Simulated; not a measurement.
# VAlF5, LDA +U with spin-orbit coupling: a self-consistent calculation at fixed positions

Program: an electronic-structure code (development build), plane waves with its own PAW datasets. The cell is a known structure type with other elements put in, at an estimated volume. It was generated, and needn't be a real material.

## Input

Lengths are in Å, energies in eV and positions fractional. Keys for the starting density, mixing and convergence are left out.

```yaml
crystal:
  lattice:
    - [0.0, 0.0, 3.520311]
    - [3.610729, -3.041895, 1.760156]
    - [3.610729, 3.041895, -1.760156]
  atoms:
    - { symbol: V, position: [0.0, 0.0, 0.0], spin: 2, spin_axis: [0.7166, 0.6037, -0.34933] }
    - { symbol: Al, position: [0.0, 0.5, 0.5] }
    - { symbol: F, position: [0.0, 0.74, 0.74] }
    - { symbol: F, position: [0.0, 0.26, 0.26] }
    - { symbol: F, position: [0.5, 0.5, 0.5] }
    - { symbol: F, position: [0.71, 0.79, 0.21] }
    - { symbol: F, position: [0.29, 0.21, 0.79] }
kpoints:
  mp_grid: { grid: [6, 4, 4], shift: [0.0, 0.0, 0.0] }
magnetization:
  noncollinear: true
  spin_orbit: true
scf:
  occupations: { method: cold, width: 0.0115 }
hamiltonian:
  pseudopotentials: { kind: paw_fr }
  xc: lda
  hubbard:
    projectors: all-electron-ortho-atomic
    sites: [{ species: V, l: d, u_eff: 5.98 }]
basis:
  ecutwfc: 420
```

## Result

- Free energy: -7347.5867 eV per cell, -1049.6552 eV per atom (its zero depends on the PAW datasets)
- Energy extrapolated to zero smearing: -7347.5867 eV per cell
- Valence electrons: 51
- k-points at the start of the run: 52
- Spin: spinor wavefunctions
- Total spin moment of the cell: about (2.1, 1.8, -1.1) μB

Electrons near each atom are the smooth valence density's integral over a sphere (radii in Å: V 1.40, Al 1.40, F 0.96). The spheres may overlap, only waves up to 11 Å⁻¹ are summed, and the values aren't ionic charges. The spin moments are the program's own, under a smooth weight round each atom that overlaps its neighbours', so an atom can show some of a neighbour's spin and they needn't add up to the total.

| Atom | Electrons | Spin moment (x, y, z), μB |
|---|---|---|
| V 1 | 12.49 | 1.75, 1.48, -0.85 |
| Al 2 | 5.73 | 0.01, 0.01, 0.00 |
| F 3 | 6.84 | 0.15, 0.13, -0.07 |
| F 4 | 6.84 | 0.15, 0.13, -0.07 |
| F 5 | 6.84 | 0.01, 0.01, -0.01 |
| F 6 | 6.79 | 0.10, 0.08, -0.05 |
| F 7 | 6.79 | 0.10, 0.08, -0.05 |

Eigenvalues of the Hubbard occupation matrices (spin and orbital together):

- V 1 3d: 0.02 0.04 0.04 0.06 0.07 0.11 0.13 0.99 1.00 1.00

Long-wave Fourier components of the smooth valence density, as its integral over the cell times exp(-iG·r), in electrons:

| h k l | d, Å | Re | Im |
|---|---|---|---|
| 0 0 1 | 4.653 | 5.07 | 0.00 |
| 0 1 0 | 4.653 | 5.07 | 0.00 |
| 0 1 1 | 3.611 | 15.9 | 0.00 |
| 1 0 -1 | 3.164 | 1.78 | 0.00 |
| 1 1 0 | 3.164 | 1.78 | 0.00 |
| 1 1 -1 | 3.047 | 11.7 | 0.00 |
| 1 0 0 | 3.047 | 11.7 | 0.00 |
| 0 1 -1 | 3.042 | 15.8 | 0.00 |
| 1 0 -2 | 2.329 | -9.18 | 0.00 |
| 1 2 0 | 2.329 | -9.18 | 0.00 |
| 1 1 1 | 2.329 | -9.18 | 0.00 |
| 1 -1 -1 | 2.329 | -9.18 | 0.00 |
| 0 0 2 | 2.326 | -5.75 | 0.00 |
| 0 2 0 | 2.326 | -5.75 | 0.00 |

This state isn't known to be the ground state.
